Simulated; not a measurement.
# Bi3La3Mg3, PBE: a self-consistent calculation at fixed positions

Program: an electronic-structure code (development build), plane waves with its own PAW datasets. The cell is disordered. It was generated, and needn't be a real material.

## Input

Lengths are in Å, energies in eV and positions fractional. Keys for the starting density, mixing and convergence are left out.

```yaml
crystal:
  lattice:
    - [5.899052, -0.842038, 1.896282]
    - [1.569573, 7.406774, 0.383784]
    - [0.92242, -1.102544, 6.218696]
  atoms:
    - { symbol: Bi, position: [0.698305, 0.734797, 0.944884] }
    - { symbol: Bi, position: [0.532936, 0.184734, 0.541196] }
    - { symbol: Bi, position: [0.998113, 0.444314, 0.506379] }
    - { symbol: La, position: [0.773575, 0.161568, 0.894003] }
    - { symbol: La, position: [0.153322, 0.506277, 0.956495] }
    - { symbol: La, position: [0.15969, 0.83811, 0.39343] }
    - { symbol: Mg, position: [0.50028, 0.480956, 0.314134] }
    - { symbol: Mg, position: [0.588993, 0.763678, 0.561826] }
    - { symbol: Mg, position: [0.245008, 0.016428, 0.934591] }
kpoints:
  mp_grid: { grid: [3, 3, 3], shift: [0.0, 0.0, 0.0] }
magnetization:
  spin_polarized: false
scf:
  occupations: { method: fermi_dirac }
  lower_state_search: "off"
hamiltonian:
  pseudopotentials: { kind: paw }
  xc: pbe
basis:
  ecutwfc: 420
```

## Result

- Free energy: -61712.7563 eV per cell, -6856.9729 eV per atom (its zero depends on the PAW datasets)
- Energy extrapolated to zero smearing: -61712.6292 eV per cell
- Valence electrons: 108
- k-points at the start of the run: 14
- Spin: not polarised

Electrons near each atom are the smooth valence density's integral over a sphere (radii in Å: Bi 1.40, La 1.40, Mg 1.40). The spheres may overlap, only waves up to 11 Å⁻¹ are summed, and the values aren't ionic charges.

| Atom | Electrons |
|---|---|
| Bi 1 | 12.98 |
| Bi 2 | 12.96 |
| Bi 3 | 12.96 |
| La 4 | 8.27 |
| La 5 | 8.24 |
| La 6 | 8.29 |
| Mg 7 | 9.08 |
| Mg 8 | 8.99 |
| Mg 9 | 8.98 |

Long-wave Fourier components of the smooth valence density, as its integral over the cell times exp(-iG·r), in electrons:

| h k l | d, Å | Re | Im |
|---|---|---|---|
| 0 1 0 | 7.481 | -7.18 | 4.01 |
| 0 0 1 | 5.627 | -8.47 | 8.65 |
| 1 0 0 | 5.517 | -9.73 | 4.71 |
| 1 0 1 | 5.388 | -1.62 | 1.79 |
| 0 1 -1 | 4.837 | 6.29 | -2.47 |
| 1 1 0 | 4.758 | -10.9 | -2.86 |
| 1 -1 1 | 4.379 | 8.40 | -0.15 |
| 1 1 1 | 4.365 | 2.47 | -20.4 |
| 0 1 1 | 4.219 | 10.8 | 16.5 |
| 1 -1 0 | 4.179 | -4.27 | -1.06 |
| 0 2 0 | 3.741 | -0.77 | -1.60 |
| 0 2 -1 | 3.340 | -2.90 | -1.69 |
| 1 2 0 | 3.311 | 23.6 | -13.3 |
| 1 0 -1 | 3.254 | 12.8 | -2.89 |

This state isn't known to be the ground state.
